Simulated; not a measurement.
# HgO2Rb2, Hartree-Fock: a self-consistent calculation at fixed positions

Program: an electronic-structure code (development build), plane waves with its own PAW datasets. The cell matches entry 1540109 of the Crystallography Open Database, at 1.003 times its volume per atom.

## Input

Lengths are in Å, energies in eV and positions fractional. Keys for the starting density, mixing and convergence are left out.

```yaml
crystal:
  lattice:
    - [0.0, 4.143673, 0.0]
    - [4.143673, 0.0, 0.0]
    - [2.071836, 2.071836, -7.127538]
  atoms:
    - { symbol: Hg, position: [0.0, 0.0, 0.0] }
    - { symbol: O, position: [0.1387, 0.1387, 0.7226] }
    - { symbol: O, position: [0.8613, 0.8613, 0.2774] }
    - { symbol: Rb, position: [0.333, 0.333, 0.334] }
    - { symbol: Rb, position: [0.667, 0.667, 0.666] }
kpoints:
  mp_grid: { grid: [3, 3, 2], shift: [0, 0, 0] }
magnetization:
  spin_polarized: false
scf:
  occupations: { method: fermi_dirac, width: 0.0459 }
hamiltonian:
  pseudopotentials: { kind: paw }
  xc: hf
basis:
  ecutwfc: 420
```

## Result

The hybrid ran on the mesh above. Its free energy and density were then corrected to a 5×5×3 mesh, by adding the change that a PBE run showed between the two meshes.

- Free energy: -21254.2714 eV per cell, -4250.8543 eV per atom (its zero depends on the PAW datasets)
- Valence electrons: 50
- k-points at the start of the run: 8
- Spin: not polarised

Electrons near each atom are the smooth valence density's integral over a sphere (radii in Å: Hg 1.40, O 0.95, Rb 1.40). The spheres may overlap, only waves up to 11 Å⁻¹ are summed, and the values aren't ionic charges.

| Atom | Electrons |
|---|---|
| Hg 1 | 18.86 |
| O 2 | 5.71 |
| O 3 | 5.71 |
| Rb 4 | 7.47 |
| Rb 5 | 7.47 |

Long-wave Fourier components of the smooth valence density, as its integral over the cell times exp(-iG·r), in electrons:

| h k l | d, Å | Re | Im |
|---|---|---|---|
| 0 0 1 | 7.128 | 8.29 | 0.00 |
| 0 1 0 | 3.979 | 16.4 | 0.00 |
| 0 1 1 | 3.979 | 16.4 | 0.00 |
| 1 0 0 | 3.979 | 16.4 | 0.00 |
| 1 0 1 | 3.979 | 16.4 | 0.00 |
| 0 0 2 | 3.564 | -0.93 | 0.00 |
| 0 1 2 | 3.123 | 13.4 | 0.00 |
| 0 1 -1 | 3.123 | 13.4 | 0.00 |
| 1 0 2 | 3.123 | 13.4 | 0.00 |
| 1 0 -1 | 3.123 | 13.4 | 0.00 |
| 1 -1 0 | 2.930 | 29.4 | 0.00 |
| 1 1 1 | 2.930 | 29.4 | 0.00 |
| 1 1 0 | 2.710 | 6.29 | 0.00 |
| 1 1 2 | 2.710 | 6.29 | 0.00 |

This state isn't known to be the ground state.
